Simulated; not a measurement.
# Co3NbS4, r2SCAN: a self-consistent calculation at fixed positions

Program: an electronic-structure code (development build), plane waves with its own PAW datasets. The cell is a known structure type with other elements put in, at an estimated volume. It was generated, and needn't be a real material.

## Input

Lengths are in Å, energies in eV and positions fractional. Keys for the starting density, mixing and convergence are left out.

```yaml
crystal:
  lattice:
    - [5.469492, 0.0, 0.0]
    - [0.0, 5.469492, 0.0]
    - [0.0, 0.0, 5.469492]
  atoms:
    - { symbol: Co, position: [0.5, 0.0, 0.0] }
    - { symbol: Co, position: [0.0, 0.5, 0.0] }
    - { symbol: Co, position: [0.0, 0.0, 0.5] }
    - { symbol: Nb, position: [0.0, 0.0, 0.0] }
    - { symbol: S, position: [0.2426, 0.2426, 0.2426] }
    - { symbol: S, position: [0.2426, 0.7574, 0.7574] }
    - { symbol: S, position: [0.7574, 0.7574, 0.2426] }
    - { symbol: S, position: [0.7574, 0.2426, 0.7574] }
kpoints:
  mp_grid: { grid: [4, 4, 4], shift: [0.5, 0.5, 0.5] }
magnetization:
  spin_polarized: false
scf:
  occupations: { method: fermi_dirac, width: 0.0518 }
  lower_state_search: "off"
hamiltonian:
  pseudopotentials: { kind: paw }
  xc: r2scan
basis:
  ecutwfc: 500
```

## Result

- Free energy: -23584.0710 eV per cell, -2948.0089 eV per atom (its zero depends on the PAW datasets)
- Energy extrapolated to zero smearing: -23584.0407 eV per cell
- Valence electrons: 88
- k-points at the start of the run: 4
- Spin: not polarised

Electrons near each atom are the smooth valence density's integral over a sphere (radii in Å: Co 1.39, Nb 1.40, S 1.32). The spheres may overlap, only waves up to 11 Å⁻¹ are summed, and the values aren't ionic charges.

| Atom | Electrons |
|---|---|
| Co 1 | 16.73 |
| Co 2 | 16.73 |
| Co 3 | 16.73 |
| Nb 4 | 11.90 |
| S 5 | 5.49 |
| S 6 | 5.49 |
| S 7 | 5.49 |
| S 8 | 5.49 |

Long-wave Fourier components of the smooth valence density, as its integral over the cell times exp(-iG·r), in electrons:

| h k l | d, Å | Re | Im |
|---|---|---|---|
| 0 0 1 | 5.470 | 26.5 | 0.00 |
| 0 1 0 | 5.470 | 26.5 | 0.00 |
| 1 0 0 | 5.470 | 26.5 | 0.00 |
| 0 1 1 | 3.868 | -5.38 | 0.00 |
| 0 1 -1 | 3.868 | -5.38 | 0.00 |
| 1 0 1 | 3.868 | -5.38 | 0.00 |
| 1 0 -1 | 3.868 | -5.38 | 0.00 |
| 1 1 0 | 3.868 | -5.38 | 0.00 |
| 1 -1 0 | 3.868 | -5.38 | 0.00 |
| 1 1 1 | 3.158 | -31.5 | 11.2 |
| 1 1 -1 | 3.158 | -31.5 | -11.2 |
| 1 -1 1 | 3.158 | -31.5 | -11.2 |
| 1 -1 -1 | 3.158 | -31.5 | 11.2 |
| 0 0 2 | 2.735 | 33.5 | 0.00 |

This state isn't known to be the ground state.
